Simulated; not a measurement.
# Cl4Os, PBE: a self-consistent calculation at fixed positions

Program: an electronic-structure code (development build), plane waves with its own PAW datasets. The cell is strained, with displaced atoms. It was generated, and needn't be a real material.

## Input

Lengths are in Å, energies in eV and positions fractional. Keys for the starting density, mixing and convergence are left out.

```yaml
crystal:
  lattice:
    - [4.035439, 4.241227, -0.061628]
    - [4.135176, -4.336209, 0.085764]
    - [-0.010836, 0.063021, -3.535876]
  atoms:
    - { symbol: Cl, position: [0.184152, 0.805244, 0.528395] }
    - { symbol: Cl, position: [0.852597, 0.208828, 0.497782] }
    - { symbol: Os, position: [0.993256, 0.99786, 0.019387] }
    - { symbol: Cl, position: [0.284423, 0.26266, 0.897971] }
    - { symbol: Cl, position: [0.701124, 0.674001, 0.06338] }
kpoints:
  mp_grid: { grid: [3, 3, 5], shift: [0.0, 0.0, 0.5] }
magnetization:
  spin_polarized: false
scf:
  occupations: { method: fermi_dirac }
  lower_state_search: "off"
hamiltonian:
  pseudopotentials: { kind: paw }
  xc: pbe
basis:
  ecutwfc: 420
```

## Result

- Free energy: -15703.4788 eV per cell, -3140.6958 eV per atom (its zero depends on the PAW datasets)
- Energy extrapolated to zero smearing: -15703.3656 eV per cell
- Valence electrons: 44
- k-points at the start of the run: 23
- Spin: not polarised

Electrons near each atom are the smooth valence density's integral over a sphere (radii in Å: Cl 1.28, Os 1.40). The spheres may overlap, only waves up to 11 Å⁻¹ are summed, and the values aren't ionic charges.

| Atom | Electrons |
|---|---|
| Cl 1 | 6.23 |
| Cl 2 | 6.30 |
| Os 3 | 14.76 |
| Cl 4 | 6.20 |
| Cl 5 | 6.09 |

Long-wave Fourier components of the smooth valence density, as its integral over the cell times exp(-iG·r), in electrons:

| h k l | d, Å | Re | Im |
|---|---|---|---|
| 0 1 0 | 5.983 | 13.8 | -0.56 |
| 1 0 0 | 5.846 | 16.1 | -0.24 |
| 1 -1 0 | 4.286 | 15.0 | -0.73 |
| 1 1 0 | 4.084 | 12.3 | -2.85 |
| 0 0 1 | 3.534 | 9.17 | 0.29 |
| 0 1 -1 | 3.081 | 2.56 | 0.75 |
| 1 0 1 | 3.052 | 7.96 | 0.17 |
| 0 1 1 | 3.006 | 7.80 | -0.13 |
| 1 0 -1 | 2.998 | -0.02 | 1.95 |
| 0 2 0 | 2.991 | -2.02 | -1.63 |
| 2 0 0 | 2.923 | -0.16 | 0.89 |
| 1 -1 1 | 2.775 | 17.9 | -1.60 |
| 1 -2 0 | 2.717 | 1.07 | 0.89 |
| 1 -1 -1 | 2.681 | 16.1 | -0.11 |

This state isn't known to be the ground state.
